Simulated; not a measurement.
# Na4Br8Cr2, a composed functional: a self-consistent calculation at fixed positions

Program: an electronic-structure code (development build), plane waves with its own PAW datasets. The cell is a known structure type with other elements put in, at an estimated volume. It was generated, and needn't be a real material.

## Input

Lengths are in Å, energies in eV and positions fractional. Keys for the starting density, mixing and convergence are left out.

```yaml
crystal:
  lattice:
    - [4.154111, 0.0, 0.0]
    - [0.0, 12.218191, 0.0]
    - [-0.315635, 0.0, 7.332032]
  atoms:
    - { symbol: Na, position: [0.5153, 0.179, 0.4035] }
    - { symbol: Na, position: [0.4847, 0.679, 0.0965] }
    - { symbol: Na, position: [0.4847, 0.821, 0.5965] }
    - { symbol: Na, position: [0.5153, 0.321, 0.9035] }
    - { symbol: Br, position: [0.0064, 0.1963, 0.121] }
    - { symbol: Br, position: [0.9936, 0.6963, 0.379] }
    - { symbol: Br, position: [0.9936, 0.8037, 0.879] }
    - { symbol: Br, position: [0.0064, 0.3037, 0.621] }
    - { symbol: Cr, position: [0.0, 0.0, 0.0] }
    - { symbol: Cr, position: [0.0, 0.5, 0.5] }
    - { symbol: Br, position: [0.4433, 0.9528, 0.2479] }
    - { symbol: Br, position: [0.5567, 0.4528, 0.2521] }
    - { symbol: Br, position: [0.5567, 0.0472, 0.7521] }
    - { symbol: Br, position: [0.4433, 0.5472, 0.7479] }
kpoints:
  mp_grid: { grid: [4, 2, 3], shift: [0.0, 0.0, 0.5] }
magnetization:
  spin_polarized: false
scf:
  occupations: { method: fermi_dirac }
  lower_state_search: "off"
hamiltonian:
  pseudopotentials: { kind: paw }
  xc: { exchange: r2scan, correlation: pbe }
total_charge: -1
basis:
  ecutwfc: 500
```

## Result

- Free energy: -35067.7116 eV per cell, -2504.8365 eV per atom (its zero depends on the PAW datasets)
- Energy extrapolated to zero smearing: -35067.4266 eV per cell
- Valence electrons: 121
- k-points at the start of the run: 14
- Spin: not polarised

Electrons near each atom are the smooth valence density's integral over a sphere (radii in Å: Na 1.40, Br 1.40, Cr 1.40). The spheres may overlap, only waves up to 11 Å⁻¹ are summed, and the values aren't ionic charges.

| Atom | Electrons |
|---|---|
| Na 1 | 8.20 |
| Na 2 | 8.20 |
| Na 3 | 8.20 |
| Na 4 | 8.20 |
| Br 5 | 6.22 |
| Br 6 | 6.22 |
| Br 7 | 6.22 |
| Br 8 | 6.22 |
| Cr 9 | 13.00 |
| Cr 10 | 13.00 |
| Br 11 | 6.17 |
| Br 12 | 6.17 |
| Br 13 | 6.17 |
| Br 14 | 6.17 |

Long-wave Fourier components of the smooth valence density, as its integral over the cell times exp(-iG·r), in electrons:

| h k l | d, Å | Re | Im |
|---|---|---|---|
| 0 1 1 | 6.287 | 19.5 | 0.00 |
| 0 1 -1 | 6.287 | 19.5 | 0.00 |
| 0 2 0 | 6.109 | 5.77 | 0.00 |
| 0 2 1 | 4.693 | -11.0 | 0.00 |
| 0 2 -1 | 4.693 | 11.0 | 0.00 |
| 1 0 0 | 4.150 | -6.14 | 0.00 |
| 1 1 0 | 3.930 | 3.63 | 0.00 |
| 1 -1 0 | 3.930 | -3.63 | 0.00 |
| 0 0 2 | 3.666 | 15.8 | 0.00 |
| 0 3 1 | 3.560 | 33.9 | 0.00 |
| 0 3 -1 | 3.560 | 33.9 | 0.00 |
| 1 1 -1 | 3.524 | 38.5 | 0.00 |
| 1 -1 -1 | 3.524 | 38.5 | 0.00 |
| 0 1 2 | 3.511 | 9.72 | 0.00 |

This state isn't known to be the ground state.
